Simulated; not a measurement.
# Sr2MoFeO6, r2SCAN +U: a self-consistent calculation at fixed positions

Program: an electronic-structure code (development build), plane waves with its own PAW datasets. The cell is a slab in vacuum. It was generated, and needn't be a real material.

## Input

Lengths are in Å, energies in eV and positions fractional. Keys for the starting density, mixing and convergence are left out.

```yaml
crystal:
  lattice:
    - [5.721293, 0.0, 0.0]
    - [0.232993, 5.747221, 0.0]
    - [0.0, 0.0, 14.102522]
  atoms:
    - { symbol: Sr, position: [0.896806, 0.394051, 0.077839] }
    - { symbol: Sr, position: [0.385275, 0.871508, 0.072662] }
    - { symbol: Mo, position: [0.900634, 0.863485, 0.216436], spin: 2.0 }
    - { symbol: Fe, position: [0.378049, 0.352975, 0.228088], spin: -4.0 }
    - { symbol: O, position: [0.403329, 0.378958, 0.092382] }
    - { symbol: O, position: [0.876957, 0.87588, 0.076961] }
    - { symbol: O, position: [0.650275, 0.637102, 0.219767] }
    - { symbol: O, position: [0.631554, 0.119544, 0.224238] }
    - { symbol: O, position: [0.146837, 0.10366, 0.221564] }
    - { symbol: O, position: [0.112584, 0.602692, 0.216819] }
kpoints:
  mp_grid: { grid: [3, 3, 1], shift: [0.5, 0.0, 0.0] }
magnetization:
  spin_polarized: true
scf:
  occupations: { method: fermi_dirac }
  lower_state_search: "off"
hamiltonian:
  pseudopotentials: { kind: paw }
  xc: r2scan
  hubbard:
    projectors: all-electron-ortho-atomic
    sites: [{ species: Fe, l: d, u_eff: 2.51 }]
basis:
  ecutwfc: 500
```

## Result

- Free energy: -19977.3607 eV per cell, -1997.7361 eV per atom (its zero depends on the PAW datasets)
- Energy extrapolated to zero smearing: -19977.3057 eV per cell
- Valence electrons: 86
- k-points at the start of the run: 5
- Spin: collinear
- Total spin moment of the cell: about -4.0 μB

Electrons near each atom are the smooth valence density's integral over a sphere (radii in Å: Sr 1.40, Mo 1.40, Fe 1.40, O 0.95). The spheres may overlap, only waves up to 11 Å⁻¹ are summed, and the values aren't ionic charges. The spin moments are the program's own, from other spheres that don't overlap.

| Atom | Electrons | Spin moment, μB |
|---|---|---|
| Sr 1 | 7.94 | 0.00 |
| Sr 2 | 7.92 | 0.00 |
| Mo 3 | 12.98 | 0.38 |
| Fe 4 | 15.50 | -3.79 |
| O 5 | 5.60 | -0.18 |
| O 6 | 5.63 | 0.01 |
| O 7 | 5.62 | -0.08 |
| O 8 | 5.64 | -0.14 |
| O 9 | 5.67 | -0.11 |
| O 10 | 5.73 | -0.03 |

Eigenvalues of the Hubbard occupation matrices (spin up; spin down):

- Fe 4 3d: 0.10 0.12 0.19 0.21 0.28; 0.98 0.99 0.99 0.99 0.99

Long-wave Fourier components of the smooth valence density, as the integral over the cell of the density times exp(-iG·r), in electrons:

| h k l | d, Å | Re | Im |
|---|---|---|---|
| 0 0 1 | 14.102 | 36.4 | -67.1 |
| 0 0 2 | 7.051 | -31.7 | -41.2 |
| 0 1 0 | 5.747 | -1.47 | -1.49 |
| 1 0 0 | 5.717 | -0.79 | -2.21 |
| 0 1 1 | 5.322 | -2.84 | 3.06 |
| 0 1 -1 | 5.322 | 2.29 | -0.13 |
| 1 0 1 | 5.298 | -1.96 | 1.40 |
| 1 0 -1 | 5.298 | 3.19 | -0.74 |
| 0 0 3 | 4.701 | -21.4 | 14.6 |
| 0 1 2 | 4.455 | 2.37 | 5.13 |
| 0 1 -2 | 4.455 | 0.61 | 3.27 |
| 1 0 2 | 4.441 | 1.57 | 2.45 |
| 1 0 -2 | 4.441 | 1.61 | 3.99 |
| 1 1 0 | 4.138 | -3.71 | 20.7 |

This state isn't known to be the ground state.
